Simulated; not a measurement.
# Cs2InAgBr6, PBE with spin-orbit coupling: a self-consistent calculation at fixed positions

Program: an electronic-structure code (development build), plane waves with its own PAW datasets. The cell is a known structure type with other elements put in, at an estimated volume. It was generated, and needn't be a real material.

## Input

Lengths are in Å, energies in eV and positions fractional. Keys for the starting density, mixing and convergence are left out.

```yaml
crystal:
  lattice:
    - [0.0, 5.40265, 5.40265]
    - [5.40265, 0.0, 5.40265]
    - [5.40265, 5.40265, 0.0]
  atoms:
    - { symbol: Cs, position: [0.25, 0.25, 0.25] }
    - { symbol: Cs, position: [0.75, 0.75, 0.75] }
    - { symbol: In, position: [0.0, 0.0, 0.0] }
    - { symbol: Ag, position: [0.5, 0.5, 0.5] }
    - { symbol: Br, position: [0.76021, 0.23979, 0.23979] }
    - { symbol: Br, position: [0.23979, 0.76021, 0.23979] }
    - { symbol: Br, position: [0.23979, 0.76021, 0.76021] }
    - { symbol: Br, position: [0.76021, 0.23979, 0.76021] }
    - { symbol: Br, position: [0.23979, 0.23979, 0.76021] }
    - { symbol: Br, position: [0.76021, 0.76021, 0.23979] }
kpoints:
  mp_grid: { grid: [3, 3, 3], shift: [0.0, 0.0, 0.0] }
magnetization:
  noncollinear: true
  spin_orbit: true
scf:
  occupations: { method: fermi_dirac, width: 0.0675 }
hamiltonian:
  pseudopotentials: { kind: paw_fr }
  xc: pbe
basis:
  ecutwfc: 420
```

## Result

- Free energy: -41255.0189 eV per cell, -4125.5019 eV per atom (its zero depends on the PAW datasets)
- Energy extrapolated to zero smearing: -41255.0173 eV per cell
- Valence electrons: 92
- k-points at the start of the run: 4
- Spin: spinor wavefunctions, with every site's spin moment under 0.01 μB

Electrons near each atom are the smooth valence density's integral over a sphere (radii in Å: Cs 1.40, In 1.40, Ag 1.40, Br 1.40). The spheres may overlap, only waves up to 11 Å⁻¹ are summed, and the values aren't ionic charges.

| Atom | Electrons |
|---|---|
| Cs 1 | 6.69 |
| Cs 2 | 6.69 |
| In 3 | 11.53 |
| Ag 4 | 17.89 |
| Br 5 | 6.14 |
| Br 6 | 6.14 |
| Br 7 | 6.14 |
| Br 8 | 6.14 |
| Br 9 | 6.14 |
| Br 10 | 6.14 |

Long-wave Fourier components of the smooth valence density, as its integral over the cell times exp(-iG·r), in electrons:

| h k l | d, Å | Re | Im |
|---|---|---|---|
| 0 0 1 | 6.238 | -3.77 | 0.00 |
| 0 1 0 | 6.238 | -3.77 | 0.00 |
| 1 0 0 | 6.238 | -3.77 | 0.00 |
| 1 1 1 | 6.238 | -3.77 | 0.00 |
| 0 1 1 | 5.403 | 25.6 | 0.00 |
| 1 0 1 | 5.403 | 25.6 | 0.00 |
| 1 1 0 | 5.403 | 25.6 | 0.00 |
| 0 1 -1 | 3.820 | 24.1 | 0.00 |
| 1 0 -1 | 3.820 | 24.1 | 0.00 |
| 1 1 2 | 3.820 | 24.1 | 0.00 |
| 1 2 1 | 3.820 | 24.1 | 0.00 |
| 1 -1 0 | 3.820 | 24.1 | 0.00 |
| 2 1 1 | 3.820 | 24.1 | 0.00 |
| 0 1 2 | 3.258 | -5.79 | 0.00 |

This state isn't known to be the ground state.
